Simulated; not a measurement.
# Hf2Co4Sn2, PBE: a self-consistent calculation at fixed positions

Program: an electronic-structure code (development build), plane waves with its own PAW datasets. The cell is disordered. It was generated, and needn't be a real material.

## Input

Lengths are in Å, energies in eV and positions fractional. Keys for the starting density, mixing and convergence are left out.

```yaml
crystal:
  lattice:
    - [4.472922, 1.037002, -0.826993]
    - [0.019843, 5.507301, 0.093478]
    - [2.840588, 0.363456, 4.376058]
  atoms:
    - { symbol: Hf, position: [0.029803, 0.293618, 0.041583] }
    - { symbol: Hf, position: [0.858204, 0.811097, 0.198319] }
    - { symbol: Co, position: [0.491594, 0.578856, 0.080841] }
    - { symbol: Co, position: [0.636692, 0.13149, 0.893062] }
    - { symbol: Co, position: [0.579979, 0.472065, 0.507974] }
    - { symbol: Co, position: [0.358364, 0.839909, 0.756634] }
    - { symbol: Sn, position: [0.023393, 0.581772, 0.605952] }
    - { symbol: Sn, position: [0.333636, 0.165295, 0.429702] }
kpoints:
  mp_grid: { grid: [4, 4, 4], shift: [0.0, 0.5, 0.5] }
magnetization:
  spin_polarized: false
scf:
  occupations: { method: gaussian, width: 0.1274 }
  lower_state_search: "off"
hamiltonian:
  pseudopotentials: { kind: paw }
  xc: pbe
basis:
  ecutwfc: 420
```

## Result

- Free energy: -63991.7359 eV per cell, -7998.9670 eV per atom (its zero depends on the PAW datasets)
- Energy extrapolated to zero smearing: -63991.7008 eV per cell
- Valence electrons: 148
- k-points at the start of the run: 32
- Spin: not polarised

Electrons near each atom are the smooth valence density's integral over a sphere (radii in Å: Hf 1.40, Co 1.39, Sn 1.40). The spheres may overlap, only waves up to 11 Å⁻¹ are summed, and the values aren't ionic charges.

| Atom | Electrons |
|---|---|
| Hf 1 | 24.37 |
| Hf 2 | 24.39 |
| Co 3 | 16.97 |
| Co 4 | 16.80 |
| Co 5 | 17.30 |
| Co 6 | 17.06 |
| Sn 7 | 12.86 |
| Sn 8 | 12.84 |

Long-wave Fourier components of the smooth valence density, as the integral over the cell of the density times exp(-iG·r), in electrons:

| h k l | d, Å | Re | Im |
|---|---|---|---|
| 0 1 0 | 5.370 | -11.9 | 1.25 |
| 0 0 1 | 4.820 | 19.9 | -6.47 |
| 1 0 0 | 4.208 | -7.22 | 7.77 |
| 1 0 1 | 4.013 | 27.5 | -6.54 |
| 1 1 0 | 3.704 | -3.76 | -4.45 |
| 0 1 -1 | 3.588 | 6.05 | -13.7 |
| 0 1 1 | 3.586 | 13.8 | -2.17 |
| 1 1 1 | 3.568 | 12.0 | 4.16 |
| 1 -1 0 | 3.023 | 6.96 | 2.61 |
| 1 -1 1 | 2.949 | -4.30 | -8.95 |
| 1 0 -1 | 2.702 | -2.39 | 22.7 |
| 0 2 0 | 2.685 | -13.3 | -0.17 |
| 1 1 -1 | 2.554 | -7.11 | -12.9 |
| 1 0 2 | 2.550 | -3.97 | -20.0 |

This state isn't known to be the ground state. Spin polarisation was switched off, and a magnetic state may lie much lower.
